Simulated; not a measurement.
# BTmPt3, r2SCAN: a self-consistent calculation at fixed positions

Program: an electronic-structure code (development build), plane waves with its own PAW datasets. The cell is a known structure type with other elements put in, then strained and with its atoms displaced. It was generated, and needn't be a real material.

## Input

Lengths are in Å, energies in eV and positions fractional. Keys for the starting density, mixing and convergence are left out.

```yaml
crystal:
  lattice:
    - [4.214828, -0.044211, -0.028291]
    - [-0.044211, 4.374841, 0.031841]
    - [-0.028291, 0.031841, 4.218981]
  atoms:
    - { symbol: B, position: [0.468013, 0.566017, 0.502513] }
    - { symbol: Tm, position: [0.974312, 0.94157, 0.019274] }
    - { symbol: Pt, position: [0.021549, 0.491543, 0.426015] }
    - { symbol: Pt, position: [0.512643, 0.005241, 0.49549] }
    - { symbol: Pt, position: [0.464407, 0.47563, 0.05402] }
kpoints:
  mp_grid: { grid: [4, 4, 4], shift: [0.5, 0.0, 0.5] }
magnetization:
  spin_polarized: false
scf:
  occupations: { method: fermi_dirac }
  lower_state_search: standard
hamiltonian:
  pseudopotentials: { kind: paw }
  xc: r2scan
basis:
  ecutwfc: 500
```

## Result

- Free energy: -50690.9868 eV per cell, -10138.1974 eV per atom (its zero depends on the PAW datasets)
- Energy extrapolated to zero smearing: -50690.8123 eV per cell
- Valence electrons: 80
- k-points at the start of the run: 32
- Spin: not polarised

Electrons near each atom are the smooth valence density's integral over a sphere (radii in Å: B 1.15, Tm 1.40, Pt 1.40). The spheres may overlap, only waves up to 11 Å⁻¹ are summed, and the values aren't ionic charges.

| Atom | Electrons |
|---|---|
| B 1 | 3.79 |
| Tm 2 | 21.06 |
| Pt 3 | 17.45 |
| Pt 4 | 17.28 |
| Pt 5 | 17.40 |

Long-wave Fourier components of the smooth valence density, as its integral over the cell times exp(-iG·r), in electrons:

| h k l | d, Å | Re | Im |
|---|---|---|---|
| 0 1 0 | 4.374 | 1.78 | 4.27 |
| 0 0 1 | 4.218 | 3.26 | -13.4 |
| 1 0 0 | 4.214 | 2.78 | -1.26 |
| 1 -1 0 | 3.066 | 5.77 | 1.06 |
| 0 1 1 | 3.059 | 4.35 | 10.9 |
| 0 1 -1 | 3.014 | 4.62 | -2.09 |
| 1 1 0 | 3.004 | 3.32 | 13.8 |
| 1 0 -1 | 3.001 | 9.11 | 3.91 |
| 1 0 1 | 2.962 | 6.79 | -1.90 |
| 1 -1 -1 | 2.504 | 37.4 | -4.36 |
| 1 -1 1 | 2.457 | 37.9 | -5.23 |
| 1 1 1 | 2.448 | 37.2 | 8.48 |
| 1 1 -1 | 2.446 | 32.6 | 8.52 |
| 0 2 0 | 2.187 | 31.5 | 10.4 |

This state isn't known to be the ground state.
